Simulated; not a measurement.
# Cu3YbB, HSE06: a self-consistent calculation at fixed positions

Program: an electronic-structure code (development build), plane waves with its own PAW datasets. The cell is a known structure type with other elements put in, at an estimated volume. It was generated, and needn't be a real material.

## Input

Lengths are in Å, energies in eV and positions fractional. Keys for the starting density, mixing and convergence are left out.

```yaml
crystal:
  lattice:
    - [3.981731, 0.0, 0.0]
    - [0.0, 3.981731, 0.0]
    - [0.0, 0.0, 3.981731]
  atoms:
    - { symbol: Cu, position: [0.0, 0.5, 0.5], spin: 1.0 }
    - { symbol: Cu, position: [0.5, 0.0, 0.5], spin: 1.0 }
    - { symbol: Cu, position: [0.5, 0.5, 0.0], spin: 1.0 }
    - { symbol: Yb, position: [0.0, 0.0, 0.0], spin: 1.0 }
    - { symbol: B, position: [0.5, 0.5, 0.5] }
kpoints:
  mp_grid: { grid: [3, 3, 3], shift: [0, 0, 0] }
magnetization:
  spin_polarized: true
scf:
  occupations: { method: methfessel_paxton, width: 0.2856 }
hamiltonian:
  pseudopotentials: { kind: paw }
  xc: hse06
basis:
  ecutwfc: 420
```

## Result

The hybrid ran on the mesh above. Its free energy and density were then corrected to a 5×5×5 mesh, by adding the change that a PBE run showed between the two meshes.

- Free energy: -33821.9448 eV per cell, -6764.3890 eV per atom (its zero depends on the PAW datasets)
- Valence electrons: 84
- k-points at the start of the run: 4
- Spin: collinear, with every site's spin moment under 0.01 μB

Electrons near each atom are the smooth valence density's integral over a sphere (radii in Å: Cu 1.40, Yb 1.40, B 1.15). The spheres may overlap, only waves up to 11 Å⁻¹ are summed, and the values aren't ionic charges.

| Atom | Electrons |
|---|---|
| Cu 1 | 18.99 |
| Cu 2 | 18.99 |
| Cu 3 | 18.99 |
| Yb 4 | 22.27 |
| B 5 | 3.25 |

Long-wave Fourier components of the smooth valence density, as its integral over the cell times exp(-iG·r), in electrons:

| h k l | d, Å | Re | Im |
|---|---|---|---|
| 0 0 1 | 3.982 | 0.71 | 0.00 |
| 0 1 0 | 3.982 | 0.71 | 0.00 |
| 1 0 0 | 3.982 | 0.71 | 0.00 |
| 0 1 1 | 2.816 | 3.05 | 0.00 |
| 0 1 -1 | 2.816 | 3.05 | 0.00 |
| 1 0 1 | 2.816 | 3.05 | 0.00 |
| 1 0 -1 | 2.816 | 3.05 | 0.00 |
| 1 1 0 | 2.816 | 3.05 | 0.00 |
| 1 -1 0 | 2.816 | 3.05 | 0.00 |
| 1 1 1 | 2.299 | 50.7 | 0.00 |
| 1 1 -1 | 2.299 | 50.7 | 0.00 |
| 1 -1 1 | 2.299 | 50.7 | 0.00 |
| 1 -1 -1 | 2.299 | 50.7 | 0.00 |
| 0 0 2 | 1.991 | 46.3 | 0.00 |

This state isn't known to be the ground state.
